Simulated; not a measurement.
# KCl, a composed functional: a self-consistent calculation at fixed positions

Program: an electronic-structure code (development build), plane waves with its own PAW datasets. The cell matches entry 9003133 of the Crystallography Open Database, at 0.983 times its volume per atom.

## Input

Lengths are in Å, energies in eV and positions fractional. Keys for the starting density, mixing and convergence are left out.

```yaml
crystal:
  lattice:
    - [0.0, 3.19219285, 3.19219285]
    - [3.19219285, 0.0, 3.19219285]
    - [3.19219285, 3.19219285, 0.0]
  atoms:
    - { symbol: K, position: [0.0, 0.0, 0.0] }
    - { symbol: Cl, position: [0.5, 0.5, 0.5] }
kpoints:
  mp_grid: { grid: [5, 5, 5], shift: [0.0, 0.0, 0.0] }
magnetization:
  spin_polarized: false
scf:
  occupations: { method: fermi_dirac, width: 0.0225 }
  lower_state_search: "off"
hamiltonian:
  pseudopotentials: { kind: paw }
  xc: { exchange: rpbe, correlation: lda }
basis:
  ecutwfc: 420
```

## Result

- Free energy: -2668.2767 eV per cell, -1334.1384 eV per atom (its zero depends on the PAW datasets)
- Energy extrapolated to zero smearing: -2668.2767 eV per cell
- Valence electrons: 16
- k-points at the start of the run: 10
- Spin: not polarised

Electrons near each atom are the smooth valence density's integral over a sphere (radii in Å: K 1.40, Cl 1.28). The spheres may overlap, only waves up to 11 Å⁻¹ are summed, and the values aren't ionic charges.

| Atom | Electrons |
|---|---|
| K 1 | 7.83 |
| Cl 2 | 6.27 |

Long-wave Fourier components of the smooth valence density, as its integral over the cell times exp(-iG·r), in electrons:

| h k l | d, Å | Re | Im |
|---|---|---|---|
| 0 0 1 | 3.686 | 1.33 | 0.00 |
| 0 1 0 | 3.686 | 1.33 | 0.00 |
| 1 0 0 | 3.686 | 1.33 | 0.00 |
| 1 1 1 | 3.686 | 1.33 | 0.00 |
| 0 1 1 | 3.192 | 9.29 | 0.00 |
| 1 0 1 | 3.192 | 9.29 | 0.00 |
| 1 1 0 | 3.192 | 9.29 | 0.00 |
| 0 1 -1 | 2.257 | 5.64 | 0.00 |
| 1 0 -1 | 2.257 | 5.64 | 0.00 |
| 1 1 2 | 2.257 | 5.64 | 0.00 |
| 1 2 1 | 2.257 | 5.64 | 0.00 |
| 1 -1 0 | 2.257 | 5.64 | 0.00 |
| 2 1 1 | 2.257 | 5.64 | 0.00 |
| 1 1 -1 | 1.925 | 1.58 | 0.00 |

This state isn't known to be the ground state.
